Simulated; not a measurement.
# Pd2H8Rb4, PBE: a self-consistent calculation at fixed positions

Program: an electronic-structure code (development build), plane waves with its own PAW datasets. The cell is strained, with displaced atoms. It was generated, and needn't be a real material.

## Input

Lengths are in Å, energies in eV and positions fractional. Keys for the starting density, mixing and convergence are left out.

```yaml
crystal:
  lattice:
    - [5.845311, -0.006897, -0.079898]
    - [-0.006897, 5.838803, -0.050798]
    - [-0.116481, -0.074056, 8.318638]
  atoms:
    - { symbol: Pd, position: [0.024097, 0.993009, 0.008315] }
    - { symbol: Pd, position: [0.48435, 0.512175, 0.501511] }
    - { symbol: H, position: [0.20406, 0.219747, 0.995264] }
    - { symbol: H, position: [0.341969, 0.726167, 0.494622] }
    - { symbol: H, position: [0.808794, 0.802236, 0.000253] }
    - { symbol: H, position: [0.74168, 0.283149, 0.514292] }
    - { symbol: H, position: [0.028848, 0.991213, 0.172675] }
    - { symbol: H, position: [0.493429, 0.486464, 0.700654] }
    - { symbol: H, position: [0.560017, 0.465908, 0.294679] }
    - { symbol: H, position: [0.042562, 0.997491, 0.81563] }
    - { symbol: Rb, position: [0.99772, 0.506927, 0.255431] }
    - { symbol: Rb, position: [0.984255, 0.46944, 0.770454] }
    - { symbol: Rb, position: [0.548039, 0.037425, 0.231755] }
    - { symbol: Rb, position: [0.512998, 0.976188, 0.759308] }
kpoints:
  mp_grid: { grid: [3, 3, 2], shift: [0.0, 0.5, 0.5] }
magnetization:
  spin_polarized: false
scf:
  occupations: { method: fermi_dirac }
  lower_state_search: "off"
hamiltonian:
  pseudopotentials: { kind: paw }
  xc: pbe
basis:
  ecutwfc: 420
```

## Result

- Free energy: -27144.0890 eV per cell, -1938.8635 eV per atom (its zero depends on the PAW datasets)
- Energy extrapolated to zero smearing: -27144.0890 eV per cell
- Valence electrons: 80
- k-points at the start of the run: 9
- Spin: not polarised

Electrons near each atom are the smooth valence density's integral over a sphere (radii in Å: Pd 1.40, H 0.66, Rb 1.40). The spheres may overlap, only waves up to 11 Å⁻¹ are summed, and the values aren't ionic charges.

| Atom | Electrons |
|---|---|
| Pd 1 | 17.92 |
| Pd 2 | 17.53 |
| H 3 | 0.66 |
| H 4 | 0.75 |
| H 5 | 0.68 |
| H 6 | 0.59 |
| H 7 | 0.91 |
| H 8 | 0.67 |
| H 9 | 0.64 |
| H 10 | 0.71 |
| Rb 11 | 7.47 |
| Rb 12 | 7.47 |
| Rb 13 | 7.47 |
| Rb 14 | 7.47 |

Long-wave Fourier components of the smooth valence density, as its integral over the cell times exp(-iG·r), in electrons:

| h k l | d, Å | Re | Im |
|---|---|---|---|
| 0 0 1 | 8.315 | 2.36 | -0.64 |
| 1 0 0 | 5.844 | 0.31 | -0.51 |
| 0 1 0 | 5.838 | 0.09 | 0.06 |
| 1 0 -1 | 4.845 | 31.0 | 0.32 |
| 0 1 -1 | 4.818 | 33.7 | -0.10 |
| 0 1 1 | 4.739 | 31.8 | -1.25 |
| 1 0 1 | 4.720 | 32.8 | -2.19 |
| 0 0 2 | 4.158 | 6.44 | -0.77 |
| 1 -1 0 | 4.136 | 8.74 | 1.13 |
| 1 1 0 | 4.125 | 10.1 | -0.83 |
| 1 1 -1 | 3.743 | -8.78 | -0.09 |
| 1 -1 -1 | 3.713 | 4.18 | -4.83 |
| 1 -1 1 | 3.693 | -0.07 | -5.44 |
| 1 1 1 | 3.649 | 0.16 | -2.12 |

This state isn't known to be the ground state.
